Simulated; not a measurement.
# Fe2O4Ag, r2SCAN: a self-consistent calculation at fixed positions

Program: an electronic-structure code (development build), plane waves with its own PAW datasets. The cell is a crystal's, with a point defect. It was generated, and needn't be a real material.

## Input

Lengths are in Å, energies in eV and positions fractional. Keys for the starting density, mixing and convergence are left out.

```yaml
crystal:
  lattice:
    - [1.499716, 2.699409, -0.017584]
    - [-1.595895, 2.754938, 0.008305]
    - [-0.105592, -0.02185, 12.817125]
  atoms:
    - { symbol: Fe, position: [0.961274, 0.987042, 0.004012], spin: 4.0 }
    - { symbol: Fe, position: [0.980699, 0.999922, 0.49629], spin: -4.0 }
    - { symbol: O, position: [0.285661, 0.357254, 0.078421] }
    - { symbol: O, position: [0.67584, 0.692144, 0.575376] }
    - { symbol: O, position: [0.313531, 0.396095, 0.424417] }
    - { symbol: O, position: [0.640439, 0.658901, 0.919856] }
    - { symbol: Ag, position: [0.62412, 0.726802, 0.742795] }
kpoints:
  mp_grid: { grid: [7, 7, 2], shift: [0.0, 0.5, 0.5] }
magnetization:
  spin_polarized: true
scf:
  occupations: { method: fermi_dirac }
hamiltonian:
  pseudopotentials: { kind: paw }
  xc: r2scan
basis:
  ecutwfc: 500
```

## Result

- Free energy: -18846.6301 eV per cell, -2692.3757 eV per atom (its zero depends on the PAW datasets)
- Energy extrapolated to zero smearing: -18846.5840 eV per cell
- Valence electrons: 75
- k-points at the start of the run: 49
- Spin: collinear
- Total spin moment of the cell: about 0.0 μB

Electrons near each atom are the smooth valence density's integral over a sphere (radii in Å: Fe 1.40, O 0.95, Ag 1.40). The spheres may overlap, only waves up to 11 Å⁻¹ are summed, and the values aren't ionic charges. The spin moments are the program's own, from other spheres that don't overlap.

| Atom | Electrons | Spin moment, μB |
|---|---|---|
| Fe 1 | 15.49 | 3.65 |
| Fe 2 | 15.72 | -3.58 |
| O 3 | 5.59 | 0.28 |
| O 4 | 5.67 | -0.19 |
| O 5 | 5.61 | -0.29 |
| O 6 | 5.61 | 0.17 |
| Ag 7 | 17.94 | 0.00 |

Long-wave Fourier components of the smooth valence density, as its integral over the cell times exp(-iG·r), in electrons:

| h k l | d, Å | Re | Im |
|---|---|---|---|
| 0 0 1 | 12.816 | -0.96 | 17.7 |
| 0 0 2 | 6.408 | 24.5 | -1.52 |
| 0 0 3 | 4.272 | 1.30 | -16.8 |
| 0 0 4 | 3.204 | 29.2 | 2.22 |
| 0 1 0 | 2.733 | 9.57 | 14.1 |
| 1 1 0 | 2.726 | 5.73 | -4.52 |
| 0 1 1 | 2.680 | -17.4 | -1.88 |
| 1 1 -1 | 2.668 | -16.1 | 8.52 |
| 0 1 -1 | 2.666 | 17.4 | 0.49 |
| 1 1 1 | 2.664 | 15.8 | -6.45 |
| 1 0 0 | 2.651 | 5.23 | 10.8 |
| 1 0 -1 | 2.604 | 14.6 | 9.61 |
| 1 0 1 | 2.587 | -14.3 | -9.11 |
| 0 0 5 | 2.563 | -3.16 | 8.36 |

This state isn't known to be the ground state.
